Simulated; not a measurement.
# Cu2Si2Sr, a composed functional: a self-consistent calculation at fixed positions

Program: an electronic-structure code (development build), plane waves with its own PAW datasets. The cell matches entry 7222656 of the Crystallography Open Database, at 1.025 times its volume per atom.

## Input

Lengths are in Å, energies in eV and positions fractional. Keys for the starting density, mixing and convergence are left out.

```yaml
crystal:
  lattice:
    - [0.0, 4.235019, 0.0]
    - [4.235019, 0.0, 0.0]
    - [2.11751, 2.11751, -5.04169]
  atoms:
    - { symbol: Cu, position: [0.75, 0.25, 0.5] }
    - { symbol: Cu, position: [0.25, 0.75, 0.5] }
    - { symbol: Si, position: [0.379, 0.379, 0.242] }
    - { symbol: Si, position: [0.621, 0.621, 0.758] }
    - { symbol: Sr, position: [0.0, 0.0, 0.0] }
kpoints:
  mp_grid: { grid: [5, 5, 4], shift: [0.0, 0.0, 0.0] }
magnetization:
  spin_polarized: false
scf:
  occupations: { method: fermi_dirac }
  lower_state_search: "off"
hamiltonian:
  pseudopotentials: { kind: paw }
  xc: { exchange: slater, correlation: none }
basis:
  ecutwfc: 420
```

## Result

- Free energy: -17482.2841 eV per cell, -3496.4568 eV per atom (its zero depends on the PAW datasets)
- Energy extrapolated to zero smearing: -17482.2483 eV per cell
- Valence electrons: 56
- k-points at the start of the run: 33
- Spin: not polarised

Electrons near each atom are the smooth valence density's integral over a sphere (radii in Å: Cu 1.40, Si 1.40, Sr 1.40). The spheres may overlap, only waves up to 11 Å⁻¹ are summed, and the values aren't ionic charges.

| Atom | Electrons |
|---|---|
| Cu 1 | 18.63 |
| Cu 2 | 18.63 |
| Si 3 | 3.42 |
| Si 4 | 3.42 |
| Sr 5 | 8.12 |

Long-wave Fourier components of the smooth valence density, as its integral over the cell times exp(-iG·r), in electrons:

| h k l | d, Å | Re | Im |
|---|---|---|---|
| 0 0 1 | 5.042 | -26.7 | 0.00 |
| 0 1 1 | 3.905 | 3.31 | 0.00 |
| 0 1 0 | 3.905 | 3.31 | 0.00 |
| 1 0 0 | 3.905 | 3.31 | 0.00 |
| 1 0 1 | 3.905 | 3.31 | 0.00 |
| 1 1 1 | 2.995 | -22.4 | 0.00 |
| 1 -1 0 | 2.995 | -22.4 | 0.00 |
| 0 1 2 | 2.633 | 4.69 | 0.00 |
| 0 1 -1 | 2.633 | 4.69 | 0.00 |
| 1 0 2 | 2.633 | 4.69 | 0.00 |
| 1 0 -1 | 2.633 | 4.69 | 0.00 |
| 1 1 0 | 2.575 | 30.6 | 0.00 |
| 1 1 2 | 2.575 | 30.6 | 0.00 |
| 1 -1 1 | 2.575 | 30.6 | 0.00 |

This state isn't known to be the ground state.
